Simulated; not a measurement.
# Pd2Hf2Sn2Mg3Au3Gd3, a composed functional: a self-consistent calculation at fixed positions

Program: an electronic-structure code (development build), plane waves with its own PAW datasets. The cell is a stack of two films. It was generated, and needn't be a real material.

## Input

Lengths are in Å, energies in eV and positions fractional. Keys for the starting density, mixing and convergence are left out.

```yaml
crystal:
  lattice:
    - [6.851384, 0.110222, 0.093179]
    - [0.068224, 4.293236, 0.028765]
    - [0.159252, 0.079427, 11.97723]
  atoms:
    - { symbol: Pd, position: [0.003985, 0.995465, 0.094841] }
    - { symbol: Pd, position: [0.499016, 0.466386, 0.27589] }
    - { symbol: Hf, position: [0.268035, 0.459565, 0.085669] }
    - { symbol: Hf, position: [0.756459, 0.002805, 0.255604] }
    - { symbol: Sn, position: [0.755099, 0.490336, 0.079983] }
    - { symbol: Sn, position: [0.260732, 0.988946, 0.260021] }
    - { symbol: Mg, position: [0.271873, 0.199991, 0.755713] }
    - { symbol: Mg, position: [0.793894, 0.171926, 0.462817] }
    - { symbol: Mg, position: [0.91353, 0.195672, 0.899565] }
    - { symbol: Au, position: [0.169546, 0.693345, 0.884321] }
    - { symbol: Au, position: [0.149876, 0.185572, 0.493287] }
    - { symbol: Au, position: [0.667825, 0.201926, 0.700866] }
    - { symbol: Gd, position: [0.45895, 0.663322, 0.548757] }
    - { symbol: Gd, position: [0.966431, 0.674269, 0.648226] }
    - { symbol: Gd, position: [0.570466, 0.681626, 0.893746] }
kpoints:
  mp_grid: { grid: [3, 4, 2], shift: [0.0, 0.5, 0.5] }
magnetization:
  spin_polarized: false
scf:
  occupations: { method: fermi_dirac, width: 0.0302 }
  lower_state_search: "off"
hamiltonian:
  pseudopotentials: { kind: paw }
  xc: { exchange: { pbe: 0.18, rpw86: 0.82 }, correlation: lyp }
basis:
  ecutwfc: 420
```

## Result

- Free energy: -131183.5859 eV per cell, -8745.5724 eV per atom (its zero depends on the PAW datasets)
- Energy extrapolated to zero smearing: -131183.5612 eV per cell
- Valence electrons: 257
- k-points at the start of the run: 12
- Spin: not polarised

Electrons near each atom are the smooth valence density's integral over a sphere (radii in Å: Pd 1.40, Hf 1.40, Sn 1.40, Mg 1.40, Au 1.40, Gd 1.40). The spheres may overlap, only waves up to 11 Å⁻¹ are summed, and the values aren't ionic charges.

| Atom | Electrons |
|---|---|
| Pd 1 | 17.62 |
| Pd 2 | 17.46 |
| Hf 3 | 23.95 |
| Hf 4 | 24.01 |
| Sn 5 | 12.59 |
| Sn 6 | 12.41 |
| Mg 7 | 9.08 |
| Mg 8 | 9.22 |
| Mg 9 | 9.19 |
| Au 10 | 18.06 |
| Au 11 | 17.91 |
| Au 12 | 17.94 |
| Gd 13 | 15.84 |
| Gd 14 | 15.91 |
| Gd 15 | 16.03 |

Long-wave Fourier components of the smooth valence density, as its integral over the cell times exp(-iG·r), in electrons:

| h k l | d, Å | Re | Im |
|---|---|---|---|
| 0 0 1 | 11.973 | 18.7 | -13.2 |
| 1 0 0 | 6.847 | 2.70 | -3.78 |
| 1 0 1 | 6.013 | 13.5 | -2.73 |
| 0 0 2 | 5.987 | -8.38 | -24.1 |
| 1 0 -1 | 5.877 | 7.94 | -16.0 |
| 1 0 2 | 4.567 | 21.9 | -39.0 |
| 1 0 -2 | 4.449 | 22.0 | -11.2 |
| 0 1 0 | 4.291 | -3.61 | -9.35 |
| 0 1 1 | 4.056 | -31.0 | -0.42 |
| 0 1 -1 | 4.024 | -8.70 | 31.8 |
| 0 0 3 | 3.991 | -14.1 | 20.5 |
| 1 1 0 | 3.689 | 43.5 | 15.2 |
| 1 -1 0 | 3.585 | 27.4 | 30.4 |
| 1 1 1 | 3.551 | 19.2 | -3.47 |

This state isn't known to be the ground state.
